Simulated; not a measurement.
# Lu3Ag3Sn3, r2SCANh: a self-consistent calculation at fixed positions

Program: an electronic-structure code (development build), plane waves with its own PAW datasets. The cell is a known structure type with other elements put in, at an estimated volume. It was generated, and needn't be a real material.

## Input

Lengths are in Å, energies in eV and positions fractional. Keys for the starting density, mixing and convergence are left out.

```yaml
crystal:
  lattice:
    - [7.350314, 0.0, 0.0]
    - [-3.675157, 6.36556, 0.0]
    - [0.0, 0.0, 4.343367]
  atoms:
    - { symbol: Lu, position: [0.41674, 0.0, 0.0] }
    - { symbol: Lu, position: [0.58326, 0.58326, 0.0] }
    - { symbol: Lu, position: [0.0, 0.41674, 0.0] }
    - { symbol: Ag, position: [0.75131, 0.0, 0.5] }
    - { symbol: Ag, position: [0.24869, 0.24869, 0.5] }
    - { symbol: Ag, position: [0.0, 0.75131, 0.5] }
    - { symbol: Sn, position: [0.6667, 0.3333, 0.5] }
    - { symbol: Sn, position: [0.3333, 0.6667, 0.5] }
    - { symbol: Sn, position: [0.0, 0.0, 0.0] }
kpoints:
  mp_grid: { grid: [2, 2, 3], shift: [0, 0, 0] }
magnetization:
  spin_polarized: false
scf:
  occupations: { method: cold, width: 0.0577 }
hamiltonian:
  pseudopotentials: { kind: paw }
  xc: r2scanh
basis:
  ecutwfc: 500
```

## Result

The hybrid ran on the mesh above. Its free energy and density were then corrected to a 3×3×4 mesh, by adding the change that an r2SCAN run showed between the two meshes.

- Free energy: -85157.2817 eV per cell, -9461.9202 eV per atom (its zero depends on the PAW datasets)
- Valence electrons: 174
- k-points at the start of the run: 6
- Spin: not polarised

Electrons near each atom are the smooth valence density's integral over a sphere (radii in Å: Lu 1.40, Ag 1.40, Sn 1.40). The spheres may overlap, only waves up to 11 Å⁻¹ are summed, and the values aren't ionic charges.

| Atom | Electrons |
|---|---|
| Lu 1 | 22.76 |
| Lu 2 | 22.76 |
| Lu 3 | 22.76 |
| Ag 4 | 18.15 |
| Ag 5 | 18.15 |
| Ag 6 | 18.15 |
| Sn 7 | 12.53 |
| Sn 8 | 12.53 |
| Sn 9 | 12.47 |

Long-wave Fourier components of the smooth valence density, as the integral over the cell of the density times exp(-iG·r), in electrons:

| h k l | d, Å | Re | Im |
|---|---|---|---|
| 1 0 0 | 6.366 | 0.99 | 0.00 |
| 0 1 0 | 6.366 | 0.99 | 0.00 |
| 1 -1 0 | 6.366 | 0.97 | 0.00 |
| 0 0 1 | 4.343 | 3.97 | 0.00 |
| 1 1 0 | 3.675 | -8.67 | -6.95 |
| 2 -1 0 | 3.675 | -8.67 | 6.95 |
| 1 -2 0 | 3.675 | -8.67 | -6.95 |
| 1 0 1 | 3.588 | -9.27 | 0.00 |
| 1 0 -1 | 3.588 | -9.27 | 0.00 |
| 0 1 1 | 3.588 | -9.27 | 0.00 |
| 0 1 -1 | 3.588 | -9.27 | 0.00 |
| 1 -1 1 | 3.588 | -9.26 | 0.00 |
| 1 -1 -1 | 3.588 | -9.26 | 0.00 |
| 2 0 0 | 3.183 | 22.1 | 0.00 |

This state isn't known to be the ground state.
